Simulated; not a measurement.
# Cd2Se4O10, a composed functional: a self-consistent calculation at fixed positions

Program: an electronic-structure code (development build), plane waves with its own PAW datasets. The cell is a slab in vacuum. It was generated, and needn't be a real material.

## Input

Lengths are in Å, energies in eV and positions fractional. Keys for the starting density, mixing and convergence are left out.

```yaml
crystal:
  lattice:
    - [7.092362, 0.0, 0.0]
    - [1.726137, 5.725702, 0.0]
    - [0.0, 0.0, 16.303702]
  atoms:
    - { symbol: Cd, position: [0.062076, 0.102962, 0.278107] }
    - { symbol: Cd, position: [0.343268, 0.532247, 0.215985] }
    - { symbol: Se, position: [0.771123, 0.616629, 0.167762] }
    - { symbol: Se, position: [0.631663, 0.214299, 0.061696] }
    - { symbol: Se, position: [0.602305, 0.030636, 0.326079] }
    - { symbol: Se, position: [0.21044, 0.952305, 0.073192] }
    - { symbol: O, position: [0.638245, 0.57445, 0.244438] }
    - { symbol: O, position: [0.38876, 0.35724, 0.089865] }
    - { symbol: O, position: [0.773617, 0.055708, 0.248683] }
    - { symbol: O, position: [0.423432, 0.822438, 0.040396] }
    - { symbol: O, position: [0.009711, 0.467876, 0.218497] }
    - { symbol: O, position: [0.209922, 0.748712, 0.327937] }
    - { symbol: O, position: [0.383483, 0.168915, 0.281188] }
    - { symbol: O, position: [0.201991, 0.914051, 0.169469] }
    - { symbol: O, position: [0.793999, 0.358992, 0.100026] }
    - { symbol: O, position: [0.035807, 0.80156, 0.034177] }
kpoints:
  mp_grid: { grid: [3, 3, 1], shift: [0.0, 0.0, 0.0] }
magnetization:
  spin_polarized: false
scf:
  occupations: { method: fermi_dirac }
  lower_state_search: "off"
hamiltonian:
  pseudopotentials: { kind: paw }
  xc: { exchange: r2scan, correlation: pbe }
basis:
  ecutwfc: 500
```

## Result

- Free energy: -44112.1292 eV per cell, -2757.0081 eV per atom (its zero depends on the PAW datasets)
- Energy extrapolated to zero smearing: -44111.9239 eV per cell
- Valence electrons: 164
- k-points at the start of the run: 5
- Spin: not polarised

Electrons near each atom are the smooth valence density's integral over a sphere (radii in Å: Cd 1.40, Se 1.40, O 0.95). The spheres may overlap, only waves up to 11 Å⁻¹ are summed, and the values aren't ionic charges.

| Atom | Electrons |
|---|---|
| Cd 1 | 18.63 |
| Cd 2 | 18.58 |
| Se 3 | 16.11 |
| Se 4 | 15.62 |
| Se 5 | 15.70 |
| Se 6 | 17.30 |
| O 7 | 5.83 |
| O 8 | 5.62 |
| O 9 | 5.63 |
| O 10 | 5.85 |
| O 11 | 5.61 |
| O 12 | 5.43 |
| O 13 | 5.71 |
| O 14 | 5.94 |
| O 15 | 5.77 |
| O 16 | 5.52 |

Long-wave Fourier components of the smooth valence density, as its integral over the cell times exp(-iG·r), in electrons:

| h k l | d, Å | Re | Im |
|---|---|---|---|
| 0 0 1 | 16.304 | 51.7 | -122 |
| 0 0 2 | 8.152 | -45.1 | -40.6 |
| 1 0 0 | 6.790 | -9.47 | -10.1 |
| 1 0 1 | 6.269 | -11.6 | 0.82 |
| 1 0 -1 | 6.269 | 2.77 | -7.21 |
| 0 1 0 | 5.726 | 15.9 | -4.63 |
| 0 0 3 | 5.435 | 11.9 | 8.28 |
| 0 1 1 | 5.402 | -8.18 | -3.87 |
| 0 1 -1 | 5.402 | 1.00 | 7.85 |
| 1 0 2 | 5.218 | -6.78 | 4.82 |
| 1 0 -2 | 5.218 | -5.88 | 1.73 |
| 1 1 0 | 5.175 | 24.9 | -3.15 |
| 1 1 1 | 4.932 | 14.2 | -19.9 |
| 1 1 -1 | 4.932 | 21.7 | 6.96 |

This state isn't known to be the ground state.
